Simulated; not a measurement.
# Bi2Ag2K4, r2SCAN: a self-consistent calculation at fixed positions

Program: an electronic-structure code (development build), plane waves with its own PAW datasets. The cell is strained, with displaced atoms. It was generated, and needn't be a real material.

## Input

Lengths are in Å, energies in eV and positions fractional. Keys for the starting density, mixing and convergence are left out.

```yaml
crystal:
  lattice:
    - [5.248905, 4.078101, 0.166553]
    - [5.204618, -4.022293, 0.208901]
    - [-0.225059, 0.031988, -6.329855]
  atoms:
    - { symbol: Bi, position: [0.209814, 0.812401, 0.755708] }
    - { symbol: Bi, position: [0.806255, 0.233465, 0.244677] }
    - { symbol: Ag, position: [0.517496, 0.505268, 0.00393] }
    - { symbol: Ag, position: [0.515082, 0.486223, 0.469393] }
    - { symbol: K, position: [0.683536, 0.983187, 0.712951] }
    - { symbol: K, position: [0.338659, 0.000247, 0.232188] }
    - { symbol: K, position: [0.978884, 0.650131, 0.282532] }
    - { symbol: K, position: [0.058941, 0.308131, 0.763516] }
kpoints:
  mp_grid: { grid: [3, 3, 3], shift: [0.0, 0.0, 0.0] }
magnetization:
  spin_polarized: false
scf:
  occupations: { method: fermi_dirac }
  lower_state_search: "off"
hamiltonian:
  pseudopotentials: { kind: paw }
  xc: r2scan
basis:
  ecutwfc: 500
```

## Result

- Free energy: -46202.4800 eV per cell, -5775.3100 eV per atom (its zero depends on the PAW datasets)
- Energy extrapolated to zero smearing: -46202.4796 eV per cell
- Valence electrons: 104
- k-points at the start of the run: 14
- Spin: not polarised

Electrons near each atom are the smooth valence density's integral over a sphere (radii in Å: Bi 1.40, Ag 1.40, K 1.40). The spheres may overlap, only waves up to 11 Å⁻¹ are summed, and the values aren't ionic charges.

| Atom | Electrons |
|---|---|
| Bi 1 | 12.96 |
| Bi 2 | 13.03 |
| Ag 3 | 18.02 |
| Ag 4 | 18.04 |
| K 5 | 7.84 |
| K 6 | 7.85 |
| K 7 | 7.86 |
| K 8 | 7.86 |

Long-wave Fourier components of the smooth valence density, as the integral over the cell of the density times exp(-iG·r), in electrons:

| h k l | d, Å | Re | Im |
|---|---|---|---|
| 1 0 0 | 6.433 | -19.1 | 1.85 |
| 0 1 0 | 6.363 | -20.1 | -1.93 |
| 0 0 1 | 6.317 | -0.57 | -3.70 |
| 1 1 0 | 5.216 | 39.5 | -7.11 |
| 0 1 -1 | 4.605 | 10.8 | -7.75 |
| 1 0 -1 | 4.590 | -14.2 | -5.08 |
| 1 0 1 | 4.430 | 12.6 | 0.73 |
| 0 1 1 | 4.371 | -11.1 | 7.73 |
| 1 1 -1 | 4.171 | 4.42 | -2.62 |
| 1 -1 0 | 4.050 | 3.76 | -4.16 |
| 1 1 1 | 3.888 | -0.96 | -7.88 |
| 1 -1 1 | 3.426 | -10.8 | 2.90 |
| 1 -1 -1 | 3.393 | 11.8 | -0.78 |
| 2 0 0 | 3.217 | 15.3 | -5.34 |

This state isn't known to be the ground state.
